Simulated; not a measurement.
# Ba2AgHgO6, r2SCAN: a self-consistent calculation at fixed positions

Program: an electronic-structure code (development build), plane waves with its own PAW datasets. The cell is a known structure type with other elements put in, at an estimated volume. It was generated, and needn't be a real material.

## Input

Lengths are in Å, energies in eV and positions fractional. Keys for the starting density, mixing and convergence are left out.

```yaml
crystal:
  lattice:
    - [0.0, 4.062445, 4.062445]
    - [4.062445, 0.0, 4.062445]
    - [4.062445, 4.062445, 0.0]
  atoms:
    - { symbol: Ba, position: [0.25, 0.25, 0.25] }
    - { symbol: Ba, position: [0.75, 0.75, 0.75] }
    - { symbol: Ag, position: [0.0, 0.0, 0.0] }
    - { symbol: Hg, position: [0.5, 0.5, 0.5] }
    - { symbol: O, position: [0.73535, 0.26465, 0.26465] }
    - { symbol: O, position: [0.26465, 0.73535, 0.26465] }
    - { symbol: O, position: [0.26465, 0.73535, 0.73535] }
    - { symbol: O, position: [0.73535, 0.26465, 0.73535] }
    - { symbol: O, position: [0.26465, 0.26465, 0.73535] }
    - { symbol: O, position: [0.73535, 0.73535, 0.26465] }
kpoints:
  mp_grid: { grid: [4, 4, 4], shift: [0.0, 0.0, 0.0] }
magnetization:
  spin_polarized: false
scf:
  occupations: { method: fermi_dirac }
  lower_state_search: "off"
hamiltonian:
  pseudopotentials: { kind: paw }
  xc: r2scan
basis:
  ecutwfc: 500
```

## Result

- Free energy: -36767.2643 eV per cell, -3676.7264 eV per atom (its zero depends on the PAW datasets)
- Energy extrapolated to zero smearing: -36767.2014 eV per cell
- Valence electrons: 95
- k-points at the start of the run: 8
- Spin: not polarised

Electrons near each atom are the smooth valence density's integral over a sphere (radii in Å: Ba 1.40, Ag 1.40, Hg 1.40, O 0.95). The spheres may overlap, only waves up to 11 Å⁻¹ are summed, and the values aren't ionic charges.

| Atom | Electrons |
|---|---|
| Ba 1 | 7.41 |
| Ba 2 | 7.41 |
| Ag 3 | 18.20 |
| Hg 4 | 20.04 |
| O 5 | 5.72 |
| O 6 | 5.72 |
| O 7 | 5.72 |
| O 8 | 5.72 |
| O 9 | 5.72 |
| O 10 | 5.72 |

Long-wave Fourier components of the smooth valence density, as its integral over the cell times exp(-iG·r), in electrons:

| h k l | d, Å | Re | Im |
|---|---|---|---|
| 0 0 1 | 4.691 | -3.22 | 0.00 |
| 0 1 0 | 4.691 | -3.22 | 0.00 |
| 1 0 0 | 4.691 | -3.22 | 0.00 |
| 1 1 1 | 4.691 | -3.22 | 0.00 |
| 0 1 1 | 4.062 | 29.5 | 0.00 |
| 1 0 1 | 4.062 | 29.5 | 0.00 |
| 1 1 0 | 4.062 | 29.5 | 0.00 |
| 0 1 -1 | 2.873 | 21.7 | 0.00 |
| 1 0 -1 | 2.873 | 21.7 | 0.00 |
| 1 1 2 | 2.873 | 21.7 | 0.00 |
| 1 2 1 | 2.873 | 21.7 | 0.00 |
| 1 -1 0 | 2.873 | 21.7 | 0.00 |
| 2 1 1 | 2.873 | 21.7 | 0.00 |
| 0 1 2 | 2.450 | 1.20 | 0.00 |

This state isn't known to be the ground state.
